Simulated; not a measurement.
# Sb2Te3, a composed functional: a self-consistent calculation at fixed positions

Program: an electronic-structure code (development build), plane waves with its own PAW datasets. The cell is a known structure type with other elements put in, then strained and with its atoms displaced. It was generated, and needn't be a real material.

## Input

Lengths are in Å, energies in eV and positions fractional. Keys for the starting density, mixing and convergence are left out.

```yaml
crystal:
  lattice:
    - [2.29182, 3.685988, -0.048264]
    - [-2.104729, 3.577971, 0.019953]
    - [-0.219855, -2.459053, 9.883953]
  atoms:
    - { symbol: Sb, position: [0.453882, 0.381192, 0.16406] }
    - { symbol: Sb, position: [0.636102, 0.54164, 0.771099] }
    - { symbol: Te, position: [0.092541, 0.019227, 0.012284] }
    - { symbol: Te, position: [0.724327, 0.759634, 0.371036] }
    - { symbol: Te, position: [0.161871, 0.258913, 0.614974] }
kpoints:
  mp_grid: { grid: [5, 5, 2], shift: [0.0, 0.0, 0.0] }
magnetization:
  spin_polarized: false
scf:
  occupations: { method: gaussian, width: 0.0449 }
  lower_state_search: "off"
hamiltonian:
  pseudopotentials: { kind: paw }
  xc: { exchange: { pbe: 0.42, rpbe: 0.58 }, correlation: pbe }
basis:
  ecutwfc: 420
```

## Result

- Free energy: -33933.2818 eV per cell, -6786.6564 eV per atom (its zero depends on the PAW datasets)
- Energy extrapolated to zero smearing: -33933.2805 eV per cell
- Valence electrons: 78
- k-points at the start of the run: 26
- Spin: not polarised

Electrons near each atom are the smooth valence density's integral over a sphere (radii in Å: Sb 1.40, Te 1.40). The spheres may overlap, only waves up to 11 Å⁻¹ are summed, and the values aren't ionic charges.

| Atom | Electrons |
|---|---|
| Sb 1 | 13.06 |
| Sb 2 | 13.00 |
| Te 3 | 14.13 |
| Te 4 | 14.06 |
| Te 5 | 14.05 |

Long-wave Fourier components of the smooth valence density, as the integral over the cell of the density times exp(-iG·r), in electrons:

| h k l | d, Å | Re | Im |
|---|---|---|---|
| 0 0 1 | 9.871 | 2.41 | -0.29 |
| 0 0 2 | 4.935 | -3.52 | -9.07 |
| 1 0 0 | 3.796 | -3.44 | 0.29 |
| 1 0 -1 | 3.748 | -3.32 | -13.2 |
| 0 1 0 | 3.658 | -6.39 | -5.51 |
| 1 1 -1 | 3.604 | 7.42 | 0.05 |
| 0 1 -1 | 3.549 | -0.76 | 1.12 |
| 1 1 0 | 3.519 | -2.39 | -13.4 |
| 1 0 1 | 3.369 | 3.22 | -0.75 |
| 0 1 1 | 3.323 | 11.2 | -8.38 |
| 0 0 3 | 3.290 | 10.1 | -9.83 |
| 1 0 -2 | 3.270 | 42.8 | -10.8 |
| 1 1 -2 | 3.267 | -3.87 | 2.98 |
| 0 1 -2 | 3.092 | 46.2 | -5.39 |

This state isn't known to be the ground state.
